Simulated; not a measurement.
# YbGe2Pd2, PBE: a self-consistent calculation at fixed positions

Program: an electronic-structure code (development build), plane waves with its own PAW datasets. The cell matches entry 1540945 of the Crystallography Open Database, at 0.965 times its volume per atom.

## Input

Lengths are in Å, energies in eV and positions fractional. Keys for the starting density, mixing and convergence are left out.

```yaml
crystal:
  lattice:
    - [-2.1169731, 2.1169731, 4.94195932]
    - [2.1169731, -2.1169731, 4.94195932]
    - [2.1169731, 2.1169731, -4.94195932]
  atoms:
    - { symbol: Yb, position: [0.0, 0.0, 0.0] }
    - { symbol: Ge, position: [0.375, 0.375, 0.0] }
    - { symbol: Ge, position: [0.625, 0.625, 0.0] }
    - { symbol: Pd, position: [0.75, 0.25, 0.5] }
    - { symbol: Pd, position: [0.25, 0.75, 0.5] }
kpoints:
  mp_grid: { grid: [5, 5, 6], shift: [0.0, 0.0, 0.0] }
magnetization:
  spin_polarized: true
scf:
  occupations: { method: fermi_dirac, width: 0.0178 }
hamiltonian:
  pseudopotentials: { kind: paw }
  xc: pbe
basis:
  ecutwfc: 420
```

## Result

- Free energy: -36334.0727 eV per cell, -7266.8145 eV per atom (its zero depends on the PAW datasets)
- Energy extrapolated to zero smearing: -36334.0704 eV per cell
- Valence electrons: 88
- k-points at the start of the run: 48
- Spin: collinear, with every site's spin moment under 0.01 μB

Electrons near each atom are the smooth valence density's integral over a sphere (radii in Å: Yb 1.40, Ge 1.40, Pd 1.40). The spheres may overlap, only waves up to 11 Å⁻¹ are summed, and the values aren't ionic charges.

| Atom | Electrons |
|---|---|
| Yb 1 | 21.96 |
| Ge 2 | 13.38 |
| Ge 3 | 13.38 |
| Pd 4 | 17.60 |
| Pd 5 | 17.60 |

Long-wave Fourier components of the smooth valence density, as its integral over the cell times exp(-iG·r), in electrons:

| h k l | d, Å | Re | Im |
|---|---|---|---|
| 1 1 -1 | 4.942 | -10.0 | 0.00 |
| 0 1 0 | 3.892 | 3.15 | 0.00 |
| 0 1 -1 | 3.892 | 3.15 | 0.00 |
| 1 0 0 | 3.892 | 3.15 | 0.00 |
| 1 0 -1 | 3.892 | 3.15 | 0.00 |
| 0 0 1 | 2.994 | 12.4 | 0.00 |
| 1 -1 0 | 2.994 | 12.4 | 0.00 |
| 1 2 -1 | 2.600 | 27.4 | 0.00 |
| 1 2 -2 | 2.600 | 27.4 | 0.00 |
| 2 1 -2 | 2.600 | 27.4 | 0.00 |
| 2 1 -1 | 2.600 | 27.4 | 0.00 |
| 0 2 -1 | 2.561 | 35.0 | 0.00 |
| 1 1 0 | 2.561 | 35.0 | 0.00 |
| 2 0 -1 | 2.561 | 35.0 | 0.00 |

This state isn't known to be the ground state.
